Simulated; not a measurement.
# K3Ag2As2, r2SCAN: a self-consistent calculation at fixed positions

Program: an electronic-structure code (development build), plane waves with its own PAW datasets. The cell is a crystal's, with a point defect. It was generated, and needn't be a real material.

## Input

Lengths are in Å, energies in eV and positions fractional. Keys for the starting density, mixing and convergence are left out.

```yaml
crystal:
  lattice:
    - [2.827475, 5.070546, -0.066872]
    - [-2.869028, 5.094537, 0.016344]
    - [-2.954046, 1.671513, 6.946388]
  atoms:
    - { symbol: K, position: [0.485321, 0.966874, 0.50134] }
    - { symbol: Ag, position: [0.475361, 0.533032, 0.982592] }
    - { symbol: Ag, position: [0.987592, 0.550436, 0.958346] }
    - { symbol: K, position: [0.02359, 0.837363, 0.271921] }
    - { symbol: K, position: [0.909989, 0.195477, 0.700038] }
    - { symbol: As, position: [0.74191, 0.505349, 0.26219] }
    - { symbol: As, position: [0.236917, 0.537809, 0.741707] }
kpoints:
  mp_grid: { grid: [4, 4, 3], shift: [0.5, 0.0, 0.5] }
magnetization:
  spin_polarized: false
scf:
  occupations: { method: fermi_dirac }
  lower_state_search: "off"
hamiltonian:
  pseudopotentials: { kind: paw }
  xc: r2scan
basis:
  ecutwfc: 500
```

## Result

- Free energy: -29565.8605 eV per cell, -4223.6944 eV per atom (its zero depends on the PAW datasets)
- Energy extrapolated to zero smearing: -29565.8063 eV per cell
- Valence electrons: 95
- k-points at the start of the run: 24
- Spin: not polarised

Electrons near each atom are the smooth valence density's integral over a sphere (radii in Å: K 1.40, Ag 1.40, As 1.40). The spheres may overlap, only waves up to 11 Å⁻¹ are summed, and the values aren't ionic charges.

| Atom | Electrons |
|---|---|
| K 1 | 7.82 |
| Ag 2 | 18.26 |
| Ag 3 | 18.26 |
| K 4 | 7.87 |
| K 5 | 7.89 |
| As 6 | 14.02 |
| As 7 | 14.43 |

Long-wave Fourier components of the smooth valence density, as its integral over the cell times exp(-iG·r), in electrons:

| h k l | d, Å | Re | Im |
|---|---|---|---|
| 0 0 1 | 6.911 | 21.2 | 6.17 |
| 1 1 0 | 4.948 | 5.97 | 1.80 |
| 0 1 1 | 4.871 | -28.9 | 1.11 |
| 1 0 0 | 4.782 | 6.28 | 0.84 |
| 1 1 1 | 4.545 | -12.0 | 5.80 |
| 1 0 -1 | 4.520 | -16.9 | -4.67 |
| 0 1 0 | 4.458 | -42.5 | 12.2 |
| 1 1 -1 | 3.647 | 19.6 | 4.89 |
| 0 1 2 | 3.631 | -9.12 | -6.27 |
| 1 0 1 | 3.527 | 21.4 | 0.82 |
| 0 0 2 | 3.455 | -0.83 | 8.62 |
| 1 0 -2 | 3.227 | -14.8 | -5.61 |
| 1 1 2 | 3.197 | -13.5 | -5.90 |
| 0 1 -1 | 3.157 | -35.0 | 11.6 |

This state isn't known to be the ground state.
